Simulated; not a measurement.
# Sm3Ge4Li4, r2SCAN: a self-consistent calculation at fixed positions

Program: an electronic-structure code (development build), plane waves with its own PAW datasets. The cell matches entry 4328555 of the Crystallography Open Database, at 0.978 times its volume per atom.

## Input

Lengths are in Å, energies in eV and positions fractional. Keys for the starting density, mixing and convergence are left out.

```yaml
crystal:
  lattice:
    - [-2.16718865, 3.36044746, 7.20158267]
    - [2.16718865, -3.36044746, 7.20158267]
    - [2.16718865, 3.36044746, -7.20158267]
  atoms:
    - { symbol: Sm, position: [0.0, 0.0, 0.0] }
    - { symbol: Sm, position: [0.3698, 0.8698, 0.5] }
    - { symbol: Sm, position: [0.6302, 0.1302, 0.5] }
    - { symbol: Ge, position: [0.686, 0.5, 0.186] }
    - { symbol: Ge, position: [0.314, 0.5, 0.814] }
    - { symbol: Ge, position: [0.21366, 0.21366, 0.0] }
    - { symbol: Ge, position: [0.78634, 0.78634, 0.0] }
    - { symbol: Li, position: [0.6396, 0.3293, 0.3103] }
    - { symbol: Li, position: [0.019, 0.3293, 0.6897] }
    - { symbol: Li, position: [0.3604, 0.6707, 0.6897] }
    - { symbol: Li, position: [0.981, 0.6707, 0.3103] }
kpoints:
  mp_grid: { grid: [3, 4, 5], shift: [0.5, 0.5, 0.0] }
magnetization:
  spin_polarized: false
scf:
  occupations: { method: fermi_dirac }
  lower_state_search: standard
hamiltonian:
  pseudopotentials: { kind: paw }
  xc: r2scan
basis:
  ecutwfc: 500
```

## Result

- Free energy: -42798.8533 eV per cell, -3890.8048 eV per atom (its zero depends on the PAW datasets)
- Energy extrapolated to zero smearing: -42798.5600 eV per cell
- Valence electrons: 116
- k-points at the start of the run: 30
- Spin: not polarised

Electrons near each atom are the smooth valence density's integral over a sphere (radii in Å: Sm 1.40, Ge 1.40, Li 1.40). The spheres may overlap, only waves up to 11 Å⁻¹ are summed, and the values aren't ionic charges.

| Atom | Electrons |
|---|---|
| Sm 1 | 13.64 |
| Sm 2 | 13.69 |
| Sm 3 | 13.69 |
| Ge 4 | 13.15 |
| Ge 5 | 13.15 |
| Ge 6 | 13.02 |
| Ge 7 | 13.02 |
| Li 8 | 3.01 |
| Li 9 | 3.01 |
| Li 10 | 3.01 |
| Li 11 | 3.01 |

Long-wave Fourier components of the smooth valence density, as its integral over the cell times exp(-iG·r), in electrons:

| h k l | d, Å | Re | Im |
|---|---|---|---|
| 1 1 -1 | 7.202 | 8.97 | 0.00 |
| 0 1 -1 | 6.090 | -7.24 | 0.00 |
| 1 0 0 | 6.090 | -7.24 | 0.00 |
| 0 1 0 | 4.151 | 4.58 | 0.00 |
| 1 0 -1 | 4.151 | 4.59 | 0.00 |
| 1 2 -2 | 3.907 | 1.24 | 0.00 |
| 2 1 -1 | 3.907 | 1.24 | 0.00 |
| 0 0 1 | 3.643 | 16.8 | 0.00 |
| 1 -1 0 | 3.643 | 16.8 | 0.00 |
| 2 2 -2 | 3.601 | 21.2 | 0.00 |
| 1 -1 1 | 3.360 | 29.1 | 0.00 |
| 0 2 -1 | 3.250 | 1.77 | 0.00 |
| 1 1 0 | 3.250 | 1.77 | 0.00 |
| 1 1 -2 | 3.250 | 1.74 | 0.00 |

This state isn't known to be the ground state.
